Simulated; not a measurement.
# NbZnSr2O6, r2SCAN: a self-consistent calculation at fixed positions

Program: an electronic-structure code (development build), plane waves with its own PAW datasets. The cell is a known structure type with other elements put in, then strained and with its atoms displaced. It was generated, and needn't be a real material.

## Input

Lengths are in Å, energies in eV and positions fractional. Keys for the starting density, mixing and convergence are left out.

```yaml
crystal:
  lattice:
    - [-0.009501, 4.220698, 3.963225]
    - [4.100812, 0.057927, 3.895797]
    - [4.125762, 4.178221, 0.032976]
  atoms:
    - { symbol: Nb, position: [0.008735, 0.936178, 0.018755] }
    - { symbol: Zn, position: [0.398945, 0.518902, 0.571532] }
    - { symbol: Sr, position: [0.231191, 0.255944, 0.276086] }
    - { symbol: Sr, position: [0.740735, 0.766294, 0.776622] }
    - { symbol: O, position: [0.791633, 0.249949, 0.222678] }
    - { symbol: O, position: [0.218464, 0.741749, 0.323061] }
    - { symbol: O, position: [0.271765, 0.748077, 0.721992] }
    - { symbol: O, position: [0.777196, 0.227513, 0.740766] }
    - { symbol: O, position: [0.214494, 0.251195, 0.66677] }
    - { symbol: O, position: [0.758739, 0.7438, 0.253824] }
kpoints:
  mp_grid: { grid: [4, 4, 4], shift: [0.5, 0.5, 0.0] }
magnetization:
  spin_polarized: false
scf:
  occupations: { method: fermi_dirac, width: 0.0902 }
  lower_state_search: "off"
hamiltonian:
  pseudopotentials: { kind: paw }
  xc: r2scan
basis:
  ecutwfc: 500
```

## Result

- Free energy: -18417.3726 eV per cell, -1841.7373 eV per atom (its zero depends on the PAW datasets)
- Energy extrapolated to zero smearing: -18417.3014 eV per cell
- Valence electrons: 81
- k-points at the start of the run: 32
- Spin: not polarised

Electrons near each atom are the smooth valence density's integral over a sphere (radii in Å: Nb 1.40, Zn 1.40, Sr 1.40, O 0.95). The spheres may overlap, only waves up to 11 Å⁻¹ are summed, and the values aren't ionic charges.

| Atom | Electrons |
|---|---|
| Nb 1 | 12.00 |
| Zn 2 | 12.92 |
| Sr 3 | 8.09 |
| Sr 4 | 7.99 |
| O 5 | 5.57 |
| O 6 | 5.72 |
| O 7 | 5.91 |
| O 8 | 5.60 |
| O 9 | 5.71 |
| O 10 | 5.82 |

Long-wave Fourier components of the smooth valence density, as its integral over the cell times exp(-iG·r), in electrons:

| h k l | d, Å | Re | Im |
|---|---|---|---|
| 1 0 0 | 4.738 | 6.00 | -6.40 |
| 1 1 1 | 4.722 | 0.13 | 3.08 |
| 0 0 1 | 4.671 | -5.35 | 3.02 |
| 0 1 0 | 4.632 | -0.71 | 4.65 |
| 1 0 1 | 4.170 | 14.8 | 6.15 |
| 0 1 1 | 4.118 | 13.6 | -0.07 |
| 1 1 0 | 3.912 | 14.2 | 5.40 |
| 1 1 2 | 2.936 | 11.6 | -0.12 |
| 1 -1 0 | 2.924 | 12.1 | 7.36 |
| 2 1 1 | 2.889 | 14.1 | 1.43 |
| 1 0 -1 | 2.849 | 9.46 | 16.2 |
| 1 2 1 | 2.824 | 13.7 | -1.35 |
| 0 1 -1 | 2.818 | 13.9 | 4.54 |
| 2 1 2 | 2.515 | 3.61 | 1.56 |

This state isn't known to be the ground state.
